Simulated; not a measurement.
# MnO3Ca, PBE +U: a self-consistent calculation at fixed positions

Program: an electronic-structure code (development build), plane waves with its own PAW datasets. The cell is a known structure type with other elements put in, at an estimated volume. It was generated, and needn't be a real material.

## Input

Lengths are in Å, energies in eV and positions fractional. Keys for the starting density, mixing and convergence are left out.

```yaml
crystal:
  lattice:
    - [3.88955662, 0.0, 0.0]
    - [0.0, 3.88955662, 0.0]
    - [0.0, 0.0, 3.88955662]
  atoms:
    - { symbol: Mn, position: [0.0, 0.0, 0.0], spin: -0.1 }
    - { symbol: O, position: [0.5, 0.0, 0.0] }
    - { symbol: O, position: [0.0, 0.5, 0.0] }
    - { symbol: O, position: [0.0, 0.0, 0.5] }
    - { symbol: Ca, position: [0.5, 0.5, 0.5] }
kpoints:
  mp_grid: { grid: [5, 5, 5], shift: [0.0, 0.0, 0.0] }
magnetization:
  spin_polarized: true
scf:
  occupations: { method: gaussian, width: 0.0794 }
  lower_state_search: "off"
hamiltonian:
  pseudopotentials: { kind: paw }
  xc: pbe
  hubbard:
    projectors: all-electron-ortho-atomic
    sites: [{ species: Mn, l: d, u_eff: 4.46 }]
basis:
  ecutwfc: 420
```

## Result

- Free energy: -7418.4920 eV per cell, -1483.6984 eV per atom (its zero depends on the PAW datasets)
- Valence electrons: 43
- Spin: collinear
- Total spin moment of the cell: about -3.8 μB

Electrons near each atom are the smooth valence density's integral over a sphere (radii in Å: Mn 1.40, O 0.95, Ca 1.40). The spheres may overlap, only waves up to 11 Å⁻¹ are summed, and the values aren't ionic charges. The spin moments are the program's own, from other spheres that don't overlap.

| Atom | Electrons | Spin moment, μB |
|---|---|---|
| Mn 1 | 15.33 | -3.10 |
| O 2 | 5.65 | -0.05 |
| O 3 | 5.65 | -0.05 |
| O 4 | 5.65 | -0.05 |
| Ca 5 | 8.32 | -0.01 |

Eigenvalues of the Hubbard occupation matrices (spin up; spin down):

- Mn 1 3d: 0.10 0.10 0.10 0.23 0.23; 0.63 0.63 1.00 1.00 1.00

Long-wave Fourier components of the smooth valence density, as its integral over the cell times exp(-iG·r), in electrons:

| h k l | d, Å | Re | Im |
|---|---|---|---|
| 0 0 1 | 3.890 | 9.96 | 0.00 |
| 0 1 0 | 3.890 | 9.96 | 0.00 |
| 1 0 0 | 3.890 | 9.96 | 0.00 |
| 0 1 1 | 2.750 | 10.6 | 0.00 |
| 0 1 -1 | 2.750 | 10.6 | 0.00 |
| 1 0 1 | 2.750 | 10.6 | 0.00 |
| 1 0 -1 | 2.750 | 10.6 | 0.00 |
| 1 1 0 | 2.750 | 10.6 | 0.00 |
| 1 -1 0 | 2.750 | 10.6 | 0.00 |
| 1 1 1 | 2.246 | -6.35 | 0.00 |
| 1 1 -1 | 2.246 | -6.35 | 0.00 |
| 1 -1 1 | 2.246 | -6.35 | 0.00 |
| 1 -1 -1 | 2.246 | -6.35 | 0.00 |
| 0 0 2 | 1.945 | 19.3 | 0.00 |

This state isn't known to be the ground state.
